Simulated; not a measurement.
# Cl2O2Am2, PBE with spin-orbit coupling: a self-consistent calculation at fixed positions

Program: an electronic-structure code (development build), plane waves with its own PAW datasets. The cell matches entry 4124687 of the Crystallography Open Database, at 1.044 times its volume per atom.

## Input

Lengths are in Å, energies in eV and positions fractional. Keys for the starting density, mixing and convergence are left out.

```yaml
crystal:
  lattice:
    - [4.057195, 0.0, 0.0]
    - [0.0, 4.057195, 0.0]
    - [0.0, 0.0, 6.876946]
  atoms:
    - { symbol: Cl, position: [0.0, 0.5, 0.635] }
    - { symbol: Cl, position: [0.5, 0.0, 0.365] }
    - { symbol: O, position: [0.0, 0.0, 0.0] }
    - { symbol: O, position: [0.5, 0.5, 0.0] }
    - { symbol: Am, position: [0.0, 0.5, 0.18], spin: 6, spin_axis: [0.0, 0.0, 1.0] }
    - { symbol: Am, position: [0.5, 0.0, 0.82], spin: 6, spin_axis: [0.0, 0.0, 1.0] }
kpoints:
  mp_grid: { grid: [5, 5, 3], shift: [0.0, 0.0, 0.5] }
magnetization:
  noncollinear: true
  spin_orbit: true
scf:
  occupations: { method: fermi_dirac }
hamiltonian:
  pseudopotentials: { kind: paw_fr }
  xc: pbe
basis:
  ecutwfc: 420
```

## Result

- Free energy: -34744.8444 eV per cell, -5790.8074 eV per atom (its zero depends on the PAW datasets)
- Energy extrapolated to zero smearing: -34744.7251 eV per cell
- Valence electrons: 60
- k-points at the start of the run: 12
- Spin: spinor wavefunctions
- Total spin moment of the cell: about (0.0, 0.0, 11.4) μB

Electrons near each atom are the smooth valence density's integral over a sphere (radii in Å: Cl 1.28, O 0.95, Am 1.40). The spheres may overlap, only waves up to 11 Å⁻¹ are summed, and the values aren't ionic charges. The spin moments are the program's own, under a smooth weight round each atom that overlaps its neighbours', so an atom can show some of a neighbour's spin and they needn't add up to the total.

| Atom | Electrons | Spin moment (x, y, z), μB |
|---|---|---|
| Cl 1 | 6.24 | 0.00, 0.00, 0.01 |
| Cl 2 | 6.24 | 0.00, 0.00, 0.01 |
| O 3 | 5.69 | 0.00, 0.00, 0.14 |
| O 4 | 5.69 | 0.00, 0.00, 0.14 |
| Am 5 | 14.25 | 0.00, 0.00, 4.98 |
| Am 6 | 14.25 | 0.00, 0.00, 4.98 |

Long-wave Fourier components of the smooth valence density, as the integral over the cell of the density times exp(-iG·r), in electrons:

| h k l | d, Å | Re | Im |
|---|---|---|---|
| 0 0 1 | 6.877 | 15.7 | 0.00 |
| 0 1 1 | 3.494 | 0.00 | 11.7 |
| 0 1 -1 | 3.494 | 0.00 | -11.7 |
| 1 0 1 | 3.494 | 0.00 | -11.7 |
| 1 0 -1 | 3.494 | 0.00 | 11.7 |
| 0 0 2 | 3.438 | -3.77 | 0.00 |
| 1 1 0 | 2.869 | -14.2 | 0.00 |
| 1 -1 0 | 2.869 | -14.2 | 0.00 |
| 1 1 1 | 2.648 | 5.80 | 0.00 |
| 1 1 -1 | 2.648 | 5.80 | 0.00 |
| 1 -1 1 | 2.648 | 5.80 | 0.00 |
| 1 -1 -1 | 2.648 | 5.80 | 0.00 |
| 0 1 2 | 2.623 | 0.00 | 16.9 |
| 0 1 -2 | 2.623 | 0.00 | -16.9 |

This state isn't known to be the ground state. An open f shell has many self-consistent states, and a run often ends in a higher one.
